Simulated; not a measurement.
# SBeO10Ba2CuW, a composed functional: a self-consistent calculation at fixed positions

Program: an electronic-structure code (development build), plane waves with its own PAW datasets. The cell is a stack of two films. It was generated, and needn't be a real material.

## Input

Lengths are in Å, energies in eV and positions fractional. Keys for the starting density, mixing and convergence are left out.

```yaml
crystal:
  lattice:
    - [5.117123, -0.056951, -0.04235]
    - [2.610974, -4.673064, -0.059632]
    - [-0.077314, 0.076285, 9.269304]
  atoms:
    - { symbol: S, position: [0.09651, 0.49326, 0.061366] }
    - { symbol: Be, position: [0.781749, 0.135709, 0.142375] }
    - { symbol: O, position: [0.462786, 0.231263, 0.062381] }
    - { symbol: O, position: [0.077864, 0.829493, 0.090845] }
    - { symbol: O, position: [0.929916, 0.382744, 0.151578] }
    - { symbol: O, position: [0.647814, 0.138145, 0.26863] }
    - { symbol: Ba, position: [0.718972, 0.834734, 0.601017] }
    - { symbol: Ba, position: [0.097392, 0.10597, 0.912697] }
    - { symbol: Cu, position: [0.049092, 0.174088, 0.453969] }
    - { symbol: W, position: [0.410132, 0.449475, 0.762701] }
    - { symbol: O, position: [0.207005, 0.330187, 0.618236] }
    - { symbol: O, position: [0.117628, 0.628015, 0.916035] }
    - { symbol: O, position: [0.596959, 0.603598, 0.904449] }
    - { symbol: O, position: [0.702309, 0.311035, 0.587069] }
    - { symbol: O, position: [0.254009, 0.773787, 0.611614] }
    - { symbol: O, position: [0.550146, 0.155564, 0.88954] }
kpoints:
  mp_grid: { grid: [4, 4, 2], shift: [0.5, 0.5, 0.5] }
magnetization:
  spin_polarized: false
scf:
  occupations: { method: fermi_dirac }
  lower_state_search: "off"
hamiltonian:
  pseudopotentials: { kind: paw }
  xc: { exchange: r2scan, correlation: pbesol }
basis:
  ecutwfc: 500
```

## Result

- Free energy: -35684.5102 eV per cell, -2230.2819 eV per atom (its zero depends on the PAW datasets)
- Energy extrapolated to zero smearing: -35684.4190 eV per cell
- Valence electrons: 121
- k-points at the start of the run: 16
- Spin: not polarised

Electrons near each atom are the smooth valence density's integral over a sphere (radii in Å: S 1.32, Be 1.31, O 0.95, Ba 1.40, Cu 1.40, W 1.40). The spheres may overlap, only waves up to 11 Å⁻¹ are summed, and the values aren't ionic charges.

| Atom | Electrons |
|---|---|
| S 1 | 7.89 |
| Be 2 | 5.24 |
| O 3 | 5.80 |
| O 4 | 5.81 |
| O 5 | 5.88 |
| O 6 | 5.68 |
| Ba 7 | 7.47 |
| Ba 8 | 7.73 |
| Cu 9 | 18.18 |
| W 10 | 13.24 |
| O 11 | 5.73 |
| O 12 | 6.04 |
| O 13 | 5.70 |
| O 14 | 5.66 |
| O 15 | 5.66 |
| O 16 | 5.86 |

Long-wave Fourier components of the smooth valence density, as its integral over the cell times exp(-iG·r), in electrons:

| h k l | d, Å | Re | Im |
|---|---|---|---|
| 0 0 1 | 9.267 | 3.33 | 18.8 |
| 0 1 0 | 4.643 | -3.31 | -27.4 |
| 0 0 2 | 4.634 | 19.3 | -6.35 |
| 1 1 0 | 4.523 | 10.4 | 3.47 |
| 1 0 0 | 4.439 | 9.40 | -10.4 |
| 0 1 -1 | 4.179 | -2.85 | 22.9 |
| 0 1 1 | 4.125 | -18.2 | -2.56 |
| 1 1 -1 | 4.101 | 4.39 | 14.9 |
| 1 1 1 | 4.030 | -10.0 | 24.1 |
| 1 0 -1 | 4.014 | -18.8 | 14.4 |
| 1 0 1 | 3.994 | 0.00 | -18.1 |
| 0 1 -2 | 3.307 | 3.14 | -11.1 |
| 1 1 -2 | 3.274 | -11.1 | -19.8 |
| 0 1 2 | 3.254 | 14.9 | 0.21 |

This state isn't known to be the ground state.
